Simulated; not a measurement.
# Rh3BGd, PBE: a self-consistent calculation at fixed positions

Program: an electronic-structure code (development build), plane waves with its own PAW datasets. The cell is strained, with displaced atoms. It was generated, and needn't be a real material.

## Input

Lengths are in Å, energies in eV and positions fractional. Keys for the starting density, mixing and convergence are left out.

```yaml
crystal:
  lattice:
    - [4.180009, 0.005474, 0.009862]
    - [0.005474, 4.238726, -0.002002]
    - [0.009862, -0.002002, 4.225139]
  atoms:
    - { symbol: Rh, position: [0.996786, 0.467555, 0.484342] }
    - { symbol: Rh, position: [0.49428, 0.004744, 0.510893] }
    - { symbol: Rh, position: [0.465164, 0.495521, 0.020322] }
    - { symbol: B, position: [0.500224, 0.459335, 0.525365] }
    - { symbol: Gd, position: [0.001001, 0.993028, 0.986882] }
kpoints:
  mp_grid: { grid: [4, 4, 4], shift: [0.5, 0.0, 0.0] }
magnetization:
  spin_polarized: false
scf:
  occupations: { method: fermi_dirac }
  lower_state_search: "off"
hamiltonian:
  pseudopotentials: { kind: paw }
  xc: pbe
basis:
  ecutwfc: 420
```

## Result

- Free energy: -28692.7376 eV per cell, -5738.5475 eV per atom (its zero depends on the PAW datasets)
- Energy extrapolated to zero smearing: -28692.2505 eV per cell
- Valence electrons: 72
- k-points at the start of the run: 32
- Spin: not polarised

Electrons near each atom are the smooth valence density's integral over a sphere (radii in Å: Rh 1.40, B 1.15, Gd 1.40). The spheres may overlap, only waves up to 11 Å⁻¹ are summed, and the values aren't ionic charges.

| Atom | Electrons |
|---|---|
| Rh 1 | 16.46 |
| Rh 2 | 16.48 |
| Rh 3 | 16.43 |
| B 4 | 3.45 |
| Gd 5 | 15.97 |

Long-wave Fourier components of the smooth valence density, as its integral over the cell times exp(-iG·r), in electrons:

| h k l | d, Å | Re | Im |
|---|---|---|---|
| 0 1 0 | 4.239 | -1.68 | -3.44 |
| 0 0 1 | 4.225 | -2.04 | -0.68 |
| 1 0 0 | 4.180 | -1.67 | -3.18 |
| 0 1 -1 | 2.994 | 1.06 | -0.77 |
| 0 1 1 | 2.991 | 0.65 | 6.78 |
| 1 1 0 | 2.980 | 1.00 | 0.92 |
| 1 0 1 | 2.978 | 1.17 | -2.02 |
| 1 -1 0 | 2.972 | 1.05 | 2.35 |
| 1 0 -1 | 2.965 | 1.64 | -2.39 |
| 1 1 1 | 2.438 | 33.1 | 4.14 |
| 1 -1 1 | 2.436 | 33.7 | 0.47 |
| 1 1 -1 | 2.432 | 33.0 | 4.13 |
| 1 -1 -1 | 2.426 | 32.6 | 0.48 |
| 0 2 0 | 2.119 | 28.8 | 3.77 |

This state isn't known to be the ground state.
